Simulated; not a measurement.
# Ga2Se2O10, PBE: a self-consistent calculation at fixed positions

Program: an electronic-structure code (development build), plane waves with its own PAW datasets. The cell is a known structure type with other elements put in, then strained and with its atoms displaced. It was generated, and needn't be a real material.

## Input

Lengths are in Å, energies in eV and positions fractional. Keys for the starting density, mixing and convergence are left out.

```yaml
crystal:
  lattice:
    - [4.205222, -0.001686, 0.001335]
    - [-0.003658, 9.151878, 0.042868]
    - [-0.002306, 0.025028, 5.322939]
  atoms:
    - { symbol: Ga, position: [0.500793, 0.502861, 0.00104] }
    - { symbol: Ga, position: [0.499225, 0.998178, 0.000839] }
    - { symbol: Se, position: [0.06932, 0.748724, 0.311351] }
    - { symbol: Se, position: [0.932839, 0.251258, 0.684224] }
    - { symbol: O, position: [0.468431, 0.753261, 0.218673] }
    - { symbol: O, position: [0.531353, 0.248927, 0.777037] }
    - { symbol: O, position: [0.976346, 0.603226, 0.14069] }
    - { symbol: O, position: [0.000444, 0.10344, 0.863315] }
    - { symbol: O, position: [0.01598, 0.39838, 0.860468] }
    - { symbol: O, position: [0.991511, 0.894577, 0.137921] }
    - { symbol: O, position: [0.498789, 0.596256, 0.714436] }
    - { symbol: O, position: [0.492185, 0.092824, 0.277873] }
    - { symbol: O, position: [0.497461, 0.404969, 0.27573] }
    - { symbol: O, position: [0.496849, 0.905458, 0.727218] }
kpoints:
  mp_grid: { grid: [4, 2, 4], shift: [0.5, 0.5, 0.5] }
magnetization:
  spin_polarized: false
scf:
  occupations: { method: fermi_dirac }
  lower_state_search: "off"
hamiltonian:
  pseudopotentials: { kind: paw }
  xc: pbe
basis:
  ecutwfc: 420
```

## Result

- Free energy: -24155.1161 eV per cell, -1725.3654 eV per atom (its zero depends on the PAW datasets)
- Energy extrapolated to zero smearing: -24154.7480 eV per cell
- Valence electrons: 118
- k-points at the start of the run: 16
- Spin: not polarised

Electrons near each atom are the smooth valence density's integral over a sphere (radii in Å: Ga 1.40, Se 1.40, O 0.95). The spheres may overlap, only waves up to 11 Å⁻¹ are summed, and the values aren't ionic charges.

| Atom | Electrons |
|---|---|
| Ga 1 | 13.01 |
| Ga 2 | 13.14 |
| Se 3 | 16.85 |
| Se 4 | 16.66 |
| O 5 | 5.61 |
| O 6 | 5.59 |
| O 7 | 5.69 |
| O 8 | 5.68 |
| O 9 | 5.66 |
| O 10 | 5.71 |
| O 11 | 5.41 |
| O 12 | 5.43 |
| O 13 | 5.44 |
| O 14 | 5.45 |

Long-wave Fourier components of the smooth valence density, as its integral over the cell times exp(-iG·r), in electrons:

| h k l | d, Å | Re | Im |
|---|---|---|---|
| 0 1 0 | 9.152 | -0.08 | 0.55 |
| 0 0 1 | 5.323 | 23.8 | -0.35 |
| 0 1 1 | 4.620 | 32.7 | 0.73 |
| 0 1 -1 | 4.582 | -31.7 | 0.68 |
| 0 2 0 | 4.576 | -1.64 | 0.03 |
| 1 0 0 | 4.205 | -8.07 | -0.14 |
| 1 -1 0 | 3.822 | -11.3 | 0.09 |
| 1 1 0 | 3.820 | 10.5 | -0.66 |
| 0 2 1 | 3.486 | 28.3 | 0.27 |
| 0 2 -1 | 3.454 | 28.4 | 0.34 |
| 1 0 -1 | 3.300 | -3.70 | 0.23 |
| 1 0 1 | 3.300 | -22.5 | 0.32 |
| 1 -1 -1 | 3.111 | 31.7 | 0.25 |
| 1 1 1 | 3.109 | 23.3 | 0.17 |

This state isn't known to be the ground state.
